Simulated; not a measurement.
# K2H2Br2, a composed functional: a self-consistent calculation at fixed positions

Program: an electronic-structure code (development build), plane waves with its own PAW datasets. The cell is a known structure type with other elements put in, at an estimated volume. It was generated, and needn't be a real material.

## Input

Lengths are in Å, energies in eV and positions fractional. Keys for the starting density, mixing and convergence are left out.

```yaml
crystal:
  lattice:
    - [4.38813, 0.0, 0.0]
    - [0.0, 4.38813, 0.0]
    - [0.0, 0.0, 7.519856]
  atoms:
    - { symbol: K, position: [0.0, 0.5, 0.155] }
    - { symbol: K, position: [0.5, 0.0, 0.845] }
    - { symbol: H, position: [0.0, 0.0, 0.0] }
    - { symbol: H, position: [0.5, 0.5, 0.0] }
    - { symbol: Br, position: [0.0, 0.5, 0.68] }
    - { symbol: Br, position: [0.5, 0.0, 0.32] }
kpoints:
  mp_grid: { grid: [4, 4, 3], shift: [0.0, 0.0, 0.5] }
magnetization:
  spin_polarized: false
scf:
  occupations: { method: cold, width: 0.0601 }
  lower_state_search: "off"
hamiltonian:
  pseudopotentials: { kind: paw }
  xc: { exchange: r2scan, correlation: pbe }
basis:
  ecutwfc: 500
```

## Result

- Free energy: -8703.1348 eV per cell, -1450.5225 eV per atom (its zero depends on the PAW datasets)
- Energy extrapolated to zero smearing: -8703.1340 eV per cell
- Valence electrons: 34
- k-points at the start of the run: 12
- Spin: not polarised

Electrons near each atom are the smooth valence density's integral over a sphere (radii in Å: K 1.40, H 0.66, Br 1.40). The spheres may overlap, only waves up to 11 Å⁻¹ are summed, and the values aren't ionic charges.

| Atom | Electrons |
|---|---|
| K 1 | 7.87 |
| K 2 | 7.87 |
| H 3 | 0.54 |
| H 4 | 0.54 |
| Br 5 | 5.97 |
| Br 6 | 5.97 |

Long-wave Fourier components of the smooth valence density, as its integral over the cell times exp(-iG·r), in electrons:

| h k l | d, Å | Re | Im |
|---|---|---|---|
| 0 0 1 | 7.520 | 5.62 | 0.00 |
| 0 1 1 | 3.790 | 0.00 | 2.61 |
| 0 1 -1 | 3.790 | 0.00 | -2.61 |
| 1 0 1 | 3.790 | 0.00 | -2.61 |
| 1 0 -1 | 3.790 | 0.00 | 2.61 |
| 0 0 2 | 3.760 | -8.00 | 0.00 |
| 1 1 0 | 3.103 | -14.9 | 0.00 |
| 1 -1 0 | 3.103 | -14.9 | 0.00 |
| 1 1 1 | 2.868 | -1.97 | 0.00 |
| 1 1 -1 | 2.868 | -1.97 | 0.00 |
| 1 -1 1 | 2.868 | -1.97 | 0.00 |
| 1 -1 -1 | 2.868 | -1.97 | 0.00 |
| 0 1 2 | 2.855 | 0.00 | 12.9 |
| 0 1 -2 | 2.855 | 0.00 | -12.9 |

This state isn't known to be the ground state.
